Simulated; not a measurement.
# Sr2CuO2Cl2, r2SCAN: a self-consistent calculation at fixed positions

Program: an electronic-structure code (development build), plane waves with its own PAW datasets. The cell matches entry 2002194 of the Crystallography Open Database, at 1.023 times its volume per atom.

## Input

Lengths are in Å, energies in eV and positions fractional. Keys for the starting density, mixing and convergence are left out.

```yaml
crystal:
  lattice:
    - [-2.00245297, 2.00245297, 7.86775105]
    - [2.00245297, -2.00245297, 7.86775105]
    - [2.00245297, 2.00245297, -7.86775105]
  atoms:
    - { symbol: Sr, position: [0.3922, 0.3922, 0.0] }
    - { symbol: Sr, position: [0.6078, 0.6078, 0.0] }
    - { symbol: Cu, position: [0.0, 0.0, 0.0] }
    - { symbol: O, position: [0.5, 0.0, 0.5] }
    - { symbol: O, position: [0.0, 0.5, 0.5] }
    - { symbol: Cl, position: [0.1832, 0.1832, 0.0] }
    - { symbol: Cl, position: [0.8168, 0.8168, 0.0] }
kpoints:
  mp_grid: { grid: [5, 5, 6], shift: [0.0, 0.0, 0.5] }
magnetization:
  spin_polarized: true
scf:
  occupations: { method: fermi_dirac, width: 0.028 }
hamiltonian:
  pseudopotentials: { kind: paw }
  xc: r2scan
basis:
  ecutwfc: 500
```

## Result

- Free energy: -17057.0499 eV per cell, -2436.7214 eV per atom (its zero depends on the PAW datasets)
- Energy extrapolated to zero smearing: -17057.0489 eV per cell
- Valence electrons: 65
- k-points at the start of the run: 45
- Spin: collinear, with every site's spin moment under 0.01 μB

Electrons near each atom are the smooth valence density's integral over a sphere (radii in Å: Sr 1.40, Cu 1.40, O 0.95, Cl 1.28). The spheres may overlap, only waves up to 11 Å⁻¹ are summed, and the values aren't ionic charges.

| Atom | Electrons |
|---|---|
| Sr 1 | 8.02 |
| Sr 2 | 8.02 |
| Cu 3 | 18.83 |
| O 4 | 5.68 |
| O 5 | 5.68 |
| Cl 6 | 6.27 |
| Cl 7 | 6.27 |

Long-wave Fourier components of the smooth valence density, as its integral over the cell times exp(-iG·r), in electrons:

| h k l | d, Å | Re | Im |
|---|---|---|---|
| 1 1 -1 | 7.868 | 25.0 | 0.00 |
| 2 2 -2 | 3.934 | 14.4 | 0.00 |
| 0 1 0 | 3.881 | 10.4 | 0.00 |
| 0 1 -1 | 3.881 | 10.4 | 0.00 |
| 1 0 0 | 3.881 | 10.4 | 0.00 |
| 1 0 -1 | 3.881 | 10.4 | 0.00 |
| 1 2 -1 | 3.183 | 11.9 | 0.00 |
| 1 2 -2 | 3.183 | 11.9 | 0.00 |
| 2 1 -1 | 3.183 | 11.9 | 0.00 |
| 2 1 -2 | 3.183 | 11.9 | 0.00 |
| 1 -1 0 | 2.832 | 20.5 | 0.00 |
| 0 0 1 | 2.832 | 20.5 | 0.00 |
| 0 2 -1 | 2.664 | 3.17 | 0.00 |
| 1 1 0 | 2.664 | 3.17 | 0.00 |

This state isn't known to be the ground state.
